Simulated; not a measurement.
# Rh4Mn2Sn2, r2SCAN: a self-consistent calculation at fixed positions

Program: an electronic-structure code (development build), plane waves with its own PAW datasets. The cell is strained, with displaced atoms. It was generated, and needn't be a real material.

## Input

Lengths are in Å, energies in eV and positions fractional. Keys for the starting density, mixing and convergence are left out.

```yaml
crystal:
  lattice:
    - [-3.055079, -0.000243, 3.04937]
    - [3.030442, 0.106037, 3.024733]
    - [0.10628, 6.087196, 0.105795]
  atoms:
    - { symbol: Rh, position: [0.952786, 0.505115, 0.234936] }
    - { symbol: Rh, position: [0.502124, 0.978631, 0.729969] }
    - { symbol: Rh, position: [0.987536, 0.491244, 0.760819] }
    - { symbol: Rh, position: [0.49877, 0.025384, 0.251819] }
    - { symbol: Mn, position: [0.008134, 0.998491, 0.021766] }
    - { symbol: Mn, position: [0.493733, 0.489945, 0.495245] }
    - { symbol: Sn, position: [0.017535, 0.978825, 0.498625] }
    - { symbol: Sn, position: [0.484543, 0.491132, 0.011982] }
kpoints:
  mp_grid: { grid: [4, 4, 3], shift: [0.0, 0.0, 0.5] }
magnetization:
  spin_polarized: false
scf:
  occupations: { method: fermi_dirac }
  lower_state_search: "off"
hamiltonian:
  pseudopotentials: { kind: paw }
  xc: r2scan
basis:
  ecutwfc: 500
```

## Result

- Free energy: -45544.2966 eV per cell, -5693.0371 eV per atom (its zero depends on the PAW datasets)
- Energy extrapolated to zero smearing: -45544.0182 eV per cell
- Valence electrons: 126
- k-points at the start of the run: 26
- Spin: not polarised

Electrons near each atom are the smooth valence density's integral over a sphere (radii in Å: Rh 1.40, Mn 1.40, Sn 1.40). The spheres may overlap, only waves up to 11 Å⁻¹ are summed, and the values aren't ionic charges.

| Atom | Electrons |
|---|---|
| Rh 1 | 16.68 |
| Rh 2 | 16.52 |
| Rh 3 | 16.51 |
| Rh 4 | 16.69 |
| Mn 5 | 14.73 |
| Mn 6 | 14.70 |
| Sn 7 | 12.70 |
| Sn 8 | 12.78 |

Long-wave Fourier components of the smooth valence density, as the integral over the cell of the density times exp(-iG·r), in electrons:

| h k l | d, Å | Re | Im |
|---|---|---|---|
| 0 0 1 | 6.082 | 0.23 | -3.34 |
| 1 0 0 | 4.316 | -0.66 | 1.79 |
| 0 1 0 | 4.278 | -0.31 | -0.50 |
| 0 1 1 | 3.583 | -1.97 | -1.79 |
| 1 0 -1 | 3.520 | 5.72 | 0.36 |
| 1 0 1 | 3.520 | 10.0 | 0.40 |
| 0 1 -1 | 3.420 | 3.29 | -0.42 |
| 1 -1 0 | 3.041 | -5.37 | -6.59 |
| 0 0 2 | 3.041 | -5.84 | -6.41 |
| 1 1 0 | 3.036 | -5.42 | -1.89 |
| 1 -1 -1 | 2.759 | 6.09 | 4.07 |
| 1 1 1 | 2.755 | 1.12 | -3.16 |
| 1 -1 1 | 2.683 | -6.18 | -1.47 |
| 1 1 -1 | 2.679 | -1.82 | 1.82 |

This state isn't known to be the ground state. Spin polarisation was switched off, and a magnetic state may lie much lower.
